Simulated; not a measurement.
# GeRb2Cl6, PBE: a self-consistent calculation at fixed positions

Program: an electronic-structure code (development build), plane waves with its own PAW datasets. The cell is a crystal's, with a point defect. It was generated, and needn't be a real material.

## Input

Lengths are in Å, energies in eV and positions fractional. Keys for the starting density, mixing and convergence are left out.

```yaml
crystal:
  lattice:
    - [0.095189, 4.779432, 5.06194]
    - [4.959053, 0.165324, 4.991805]
    - [4.980455, 4.730699, 0.143922]
  atoms:
    - { symbol: Ge, position: [0.985285, 0.99385, 0.998855] }
    - { symbol: Rb, position: [0.26339, 0.255129, 0.247044] }
    - { symbol: Rb, position: [0.744374, 0.780201, 0.750276] }
    - { symbol: Cl, position: [0.731031, 0.263769, 0.240963] }
    - { symbol: Cl, position: [0.252091, 0.769826, 0.222001] }
    - { symbol: Cl, position: [0.218954, 0.77189, 0.749746] }
    - { symbol: Cl, position: [0.753039, 0.25667, 0.76263] }
    - { symbol: Cl, position: [0.259201, 0.22171, 0.750677] }
    - { symbol: Cl, position: [0.746508, 0.753525, 0.25595] }
kpoints:
  mp_grid: { grid: [3, 4, 3], shift: [0.5, 0.0, 0.0] }
magnetization:
  spin_polarized: false
scf:
  occupations: { method: fermi_dirac, width: 0.0316 }
  lower_state_search: "off"
hamiltonian:
  pseudopotentials: { kind: paw }
  xc: pbe
basis:
  ecutwfc: 420
```

## Result

- Free energy: -17318.3560 eV per cell, -1924.2618 eV per atom (its zero depends on the PAW datasets)
- Energy extrapolated to zero smearing: -17318.3560 eV per cell
- Valence electrons: 74
- k-points at the start of the run: 19
- Spin: not polarised

Electrons near each atom are the smooth valence density's integral over a sphere (radii in Å: Ge 1.40, Rb 1.40, Cl 1.28). The spheres may overlap, only waves up to 11 Å⁻¹ are summed, and the values aren't ionic charges.

| Atom | Electrons |
|---|---|
| Ge 1 | 13.04 |
| Rb 2 | 7.45 |
| Rb 3 | 7.47 |
| Cl 4 | 6.19 |
| Cl 5 | 6.21 |
| Cl 6 | 6.23 |
| Cl 7 | 6.26 |
| Cl 8 | 6.22 |
| Cl 9 | 6.21 |

Long-wave Fourier components of the smooth valence density, as the integral over the cell of the density times exp(-iG·r), in electrons:

| h k l | d, Å | Re | Im |
|---|---|---|---|
| 1 1 1 | 5.751 | 13.8 | 1.58 |
| 1 0 0 | 5.603 | 11.2 | 1.17 |
| 0 0 1 | 5.528 | 13.8 | 0.18 |
| 0 1 0 | 5.490 | 15.0 | 0.28 |
| 1 1 0 | 4.951 | 9.57 | 2.06 |
| 0 1 1 | 4.921 | 9.60 | 3.01 |
| 1 0 1 | 4.668 | 9.47 | 2.57 |
| 1 2 1 | 3.515 | 11.2 | -2.29 |
| 2 1 1 | 3.474 | 11.0 | 3.16 |
| 1 0 -1 | 3.466 | 11.4 | -1.06 |
| 1 1 2 | 3.428 | 11.5 | -0.34 |
| 1 -1 0 | 3.347 | 11.4 | -2.10 |
| 0 1 -1 | 3.324 | 11.4 | -1.67 |
| 2 2 1 | 3.024 | 8.99 | 2.27 |

This state isn't known to be the ground state.
